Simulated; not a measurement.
# HfF6V, PBE: a self-consistent calculation at fixed positions

Program: an electronic-structure code (development build), plane waves with its own PAW datasets. The cell is a known structure type with other elements put in, at an estimated volume. It was generated, and needn't be a real material.

## Input

Lengths are in Å, energies in eV and positions fractional. Keys for the starting density, mixing and convergence are left out.

```yaml
crystal:
  lattice:
    - [2.80188745, 1.61766641, 4.57546167]
    - [-2.80188745, 1.61766641, 4.57546167]
    - [-2.80188745, -4.85300917, 0.0]
  atoms:
    - { symbol: Hf, position: [0.0, 0.5, 0.5] }
    - { symbol: F, position: [0.468, 0.724, 0.234] }
    - { symbol: F, position: [0.958, 0.234, 0.724] }
    - { symbol: F, position: [0.958, 0.234, 0.234] }
    - { symbol: F, position: [0.532, 0.276, 0.766] }
    - { symbol: F, position: [0.042, 0.766, 0.766] }
    - { symbol: F, position: [0.042, 0.766, 0.276] }
    - { symbol: V, position: [0.0, 0.0, 0.0] }
kpoints:
  mp_grid: { grid: [5, 4, 4], shift: [0.0, 0.5, 0.5] }
magnetization:
  spin_polarized: false
scf:
  occupations: { method: fermi_dirac }
  lower_state_search: "off"
hamiltonian:
  pseudopotentials: { kind: paw }
  xc: pbe
total_charge: 2
basis:
  ecutwfc: 420
```

## Result

- Free energy: -23503.7923 eV per cell, -2937.9740 eV per atom (its zero depends on the PAW datasets)
- Energy extrapolated to zero smearing: -23503.6747 eV per cell
- Valence electrons: 79
- k-points at the start of the run: 40
- Spin: not polarised

Electrons near each atom are the smooth valence density's integral over a sphere (radii in Å: Hf 1.40, F 0.96, V 1.40). The spheres may overlap, only waves up to 11 Å⁻¹ are summed, and the values aren't ionic charges.

| Atom | Electrons |
|---|---|
| Hf 1 | 23.55 |
| F 2 | 6.70 |
| F 3 | 6.70 |
| F 4 | 6.70 |
| F 5 | 6.70 |
| F 6 | 6.70 |
| F 7 | 6.70 |
| V 8 | 13.25 |

Long-wave Fourier components of the smooth valence density, as its integral over the cell times exp(-iG·r), in electrons:

| h k l | d, Å | Re | Im |
|---|---|---|---|
| 0 0 1 | 4.575 | -10.4 | 0.00 |
| 0 1 0 | 4.575 | -10.4 | 0.00 |
| 1 0 -1 | 4.575 | -10.4 | 0.00 |
| 1 1 0 | 4.575 | 2.74 | 0.00 |
| 1 1 -1 | 3.962 | 40.5 | 0.00 |
| 0 1 1 | 3.962 | 40.5 | 0.00 |
| 1 0 0 | 3.962 | 40.5 | 0.00 |
| 0 1 -1 | 2.802 | 13.7 | 0.00 |
| 1 0 -2 | 2.802 | 13.7 | 0.00 |
| 1 -1 -1 | 2.802 | 13.7 | 0.00 |
| 1 1 1 | 2.802 | 14.4 | 0.00 |
| 1 2 0 | 2.802 | 14.4 | 0.00 |
| 2 1 -1 | 2.802 | 14.4 | 0.00 |
| 1 1 -2 | 2.389 | -11.3 | 0.00 |

This state isn't known to be the ground state.
